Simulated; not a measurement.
# O4CaSiAu2, a composed functional: a self-consistent calculation at fixed positions

Program: an electronic-structure code (development build), plane waves with its own PAW datasets. The cell is a known structure type with other elements put in, then strained and with its atoms displaced. It was generated, and needn't be a real material.

## Input

Lengths are in Å, energies in eV and positions fractional. Keys for the starting density, mixing and convergence are left out.

```yaml
crystal:
  lattice:
    - [-2.684334, 2.719356, 3.427091]
    - [2.682102, -2.740252, 3.44164]
    - [2.700442, 2.75636, -3.44338]
  atoms:
    - { symbol: O, position: [0.328489, 0.327769, 0.399497] }
    - { symbol: O, position: [0.666905, 0.077845, 0.995209] }
    - { symbol: O, position: [0.93696, 0.949813, 0.567445] }
    - { symbol: O, position: [0.084317, 0.650282, 0.022268] }
    - { symbol: Ca, position: [0.495157, 0.496119, 0.997954] }
    - { symbol: Si, position: [0.028357, 0.992902, 0.991544] }
    - { symbol: Au, position: [0.739984, 0.260454, 0.47485] }
    - { symbol: Au, position: [0.207963, 0.706793, 0.436859] }
kpoints:
  mp_grid: { grid: [3, 3, 3], shift: [0, 0, 0] }
magnetization:
  spin_polarized: false
scf:
  occupations: { method: fermi_dirac, width: 0.0186 }
hamiltonian:
  pseudopotentials: { kind: paw }
  xc:
    exchange: pbe
    correlation: pbe
    exx: { coeff: 0.397, omega: 0.338 }
basis:
  ecutwfc: 420
```

## Result

The hybrid ran on the mesh above. Its free energy and density were then corrected to a 4×4×5 mesh, by adding the change that a PBE run showed between the two meshes.

- Free energy: -31026.2614 eV per cell, -3878.2827 eV per atom (its zero depends on the PAW datasets)
- Valence electrons: 76
- k-points at the start of the run: 14
- Spin: not polarised

Electrons near each atom are the smooth valence density's integral over a sphere (radii in Å: O 0.95, Ca 1.40, Si 1.40, Au 1.40). The spheres may overlap, only waves up to 11 Å⁻¹ are summed, and the values aren't ionic charges.

| Atom | Electrons |
|---|---|
| O 1 | 5.83 |
| O 2 | 5.70 |
| O 3 | 5.73 |
| O 4 | 5.88 |
| Ca 5 | 8.42 |
| Si 6 | 4.24 |
| Au 7 | 18.24 |
| Au 8 | 18.54 |

Long-wave Fourier components of the smooth valence density, as its integral over the cell times exp(-iG·r), in electrons:

| h k l | d, Å | Re | Im |
|---|---|---|---|
| 0 1 -1 | 4.294 | -1.98 | -0.47 |
| 1 0 0 | 4.269 | 1.92 | -0.69 |
| 1 0 -1 | 4.238 | -1.24 | 0.46 |
| 0 1 0 | 4.235 | -6.04 | -1.86 |
| 0 0 1 | 3.850 | -17.3 | -8.90 |
| 1 -1 0 | 3.827 | -18.7 | -0.94 |
| 1 1 -1 | 3.434 | -21.6 | 0.67 |
| 1 -1 1 | 2.738 | 11.1 | 7.11 |
| 1 -1 -1 | 2.691 | 12.1 | -4.03 |
| 1 1 -2 | 2.569 | 26.0 | 9.08 |
| 0 2 -1 | 2.561 | 24.2 | -15.9 |
| 1 1 0 | 2.557 | 24.2 | 19.0 |
| 2 0 -1 | 2.551 | 23.9 | -13.1 |
| 0 1 -2 | 2.308 | -4.82 | 3.86 |

This state isn't known to be the ground state.
